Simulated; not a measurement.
# Sc2Cd6, HSE06: a self-consistent calculation at fixed positions

Program: an electronic-structure code (development build), plane waves with its own PAW datasets. The cell is strained, with displaced atoms. It was generated, and needn't be a real material.

## Input

Lengths are in Å, energies in eV and positions fractional. Keys for the starting density, mixing and convergence are left out.

```yaml
crystal:
  lattice:
    - [3.118968, 5.418724, -0.024338]
    - [-3.163275, 5.444305, -0.029651]
    - [0.004073, -0.023898, 4.79275]
  atoms:
    - { symbol: Sc, position: [0.303771, 0.343245, 0.214283] }
    - { symbol: Sc, position: [0.65634, 0.682118, 0.742754] }
    - { symbol: Cd, position: [0.797529, 0.828611, 0.233721] }
    - { symbol: Cd, position: [0.169288, 0.673067, 0.765749] }
    - { symbol: Cd, position: [0.367968, 0.821161, 0.240195] }
    - { symbol: Cd, position: [0.134585, 0.158656, 0.771018] }
    - { symbol: Cd, position: [0.834991, 0.361032, 0.273934] }
    - { symbol: Cd, position: [0.662653, 0.129872, 0.78619] }
kpoints:
  mp_grid: { grid: [2, 2, 3], shift: [0, 0, 0] }
magnetization:
  spin_polarized: false
scf:
  occupations: { method: fermi_dirac }
hamiltonian:
  pseudopotentials: { kind: paw }
  xc: hse06
basis:
  ecutwfc: 420
```

## Result

The hybrid ran on the mesh above. Its free energy and density were then corrected to a 4×4×4 mesh, by adding the change that a PBE run showed between the two meshes.

- Free energy: -53821.2346 eV per cell, -6727.6543 eV per atom (its zero depends on the PAW datasets)
- Valence electrons: 142
- k-points at the start of the run: 8
- Spin: not polarised

Electrons near each atom are the smooth valence density's integral over a sphere (radii in Å: Sc 1.40, Cd 1.40). The spheres may overlap, only waves up to 11 Å⁻¹ are summed, and the values aren't ionic charges.

| Atom | Electrons |
|---|---|
| Sc 1 | 9.43 |
| Sc 2 | 9.53 |
| Cd 3 | 18.97 |
| Cd 4 | 18.85 |
| Cd 5 | 18.93 |
| Cd 6 | 18.87 |
| Cd 7 | 18.89 |
| Cd 8 | 18.87 |

Long-wave Fourier components of the smooth valence density, as its integral over the cell times exp(-iG·r), in electrons:

| h k l | d, Å | Re | Im |
|---|---|---|---|
| 0 1 0 | 5.457 | 9.30 | 6.53 |
| 1 1 0 | 5.431 | -0.59 | -6.08 |
| 1 0 0 | 5.419 | 5.26 | 4.40 |
| 0 0 1 | 4.793 | 9.44 | -0.10 |
| 0 1 -1 | 3.613 | -8.31 | -8.60 |
| 1 1 -1 | 3.611 | 16.8 | -1.87 |
| 1 0 -1 | 3.596 | -16.6 | -8.82 |
| 0 1 1 | 3.590 | 17.3 | 7.44 |
| 1 0 1 | 3.584 | 13.7 | 3.10 |
| 1 1 1 | 3.576 | -18.9 | 14.9 |
| 1 2 0 | 3.148 | -14.5 | 3.36 |
| 1 -1 0 | 3.141 | -14.5 | 11.7 |
| 2 1 0 | 3.126 | -11.1 | -13.0 |
| 0 2 0 | 2.729 | -36.0 | -0.73 |

This state isn't known to be the ground state.
